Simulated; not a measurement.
# PbBHo3, a composed functional: a self-consistent calculation at fixed positions

Program: an electronic-structure code (development build), plane waves with its own PAW datasets. The cell is a known structure type with other elements put in, then strained and with its atoms displaced. It was generated, and needn't be a real material.

## Input

Lengths are in Å, energies in eV and positions fractional. Keys for the starting density, mixing and convergence are left out.

```yaml
crystal:
  lattice:
    - [5.029846, 0.095892, 0.027181]
    - [0.095892, 4.940839, -0.024958]
    - [0.027181, -0.024958, 5.02623]
  atoms:
    - { symbol: Pb, position: [0.98958, 0.035632, 0.978812] }
    - { symbol: B, position: [0.452668, 0.50454, 0.489234] }
    - { symbol: Ho, position: [0.97056, 0.448689, 0.464679] }
    - { symbol: Ho, position: [0.563732, 0.959205, 0.524423] }
    - { symbol: Ho, position: [0.473653, 0.504394, 0.02176] }
kpoints:
  mp_grid: { grid: [4, 4, 4], shift: [0.0, 0.5, 0.5] }
magnetization:
  spin_polarized: false
scf:
  occupations: { method: fermi_dirac }
  lower_state_search: "off"
hamiltonian:
  pseudopotentials: { kind: paw }
  xc: { exchange: { rpbe: 0.85, rpw86: 0.15 }, correlation: vwn5 }
basis:
  ecutwfc: 420
```

## Result

- Free energy: -46437.5755 eV per cell, -9287.5151 eV per atom (its zero depends on the PAW datasets)
- Energy extrapolated to zero smearing: -46436.7045 eV per cell
- Valence electrons: 80
- k-points at the start of the run: 32
- Spin: not polarised

Electrons near each atom are the smooth valence density's integral over a sphere (radii in Å: Pb 1.40, B 1.15, Ho 1.40). The spheres may overlap, only waves up to 11 Å⁻¹ are summed, and the values aren't ionic charges.

| Atom | Electrons |
|---|---|
| Pb 1 | 12.22 |
| B 2 | 2.86 |
| Ho 3 | 19.08 |
| Ho 4 | 19.09 |
| Ho 5 | 19.06 |

Long-wave Fourier components of the smooth valence density, as its integral over the cell times exp(-iG·r), in electrons:

| h k l | d, Å | Re | Im |
|---|---|---|---|
| 1 0 0 | 5.027 | -7.51 | 7.15 |
| 0 0 1 | 5.026 | -8.57 | -2.29 |
| 0 1 0 | 4.938 | -8.84 | -2.98 |
| 1 1 0 | 3.592 | -2.42 | -4.02 |
| 1 0 1 | 3.574 | -5.55 | -11.9 |
| 0 1 -1 | 3.541 | -3.53 | -9.45 |
| 1 0 -1 | 3.535 | -4.04 | -7.77 |
| 0 1 1 | 3.504 | -6.19 | 7.93 |
| 1 -1 0 | 3.457 | -1.78 | 17.0 |
| 1 1 1 | 2.923 | 42.0 | 4.36 |
| 1 1 -1 | 2.922 | 44.6 | 5.17 |
| 1 -1 1 | 2.868 | 40.7 | -5.37 |
| 1 -1 -1 | 2.829 | 41.7 | -5.93 |
| 2 0 0 | 2.513 | 37.5 | 0.96 |

This state isn't known to be the ground state.
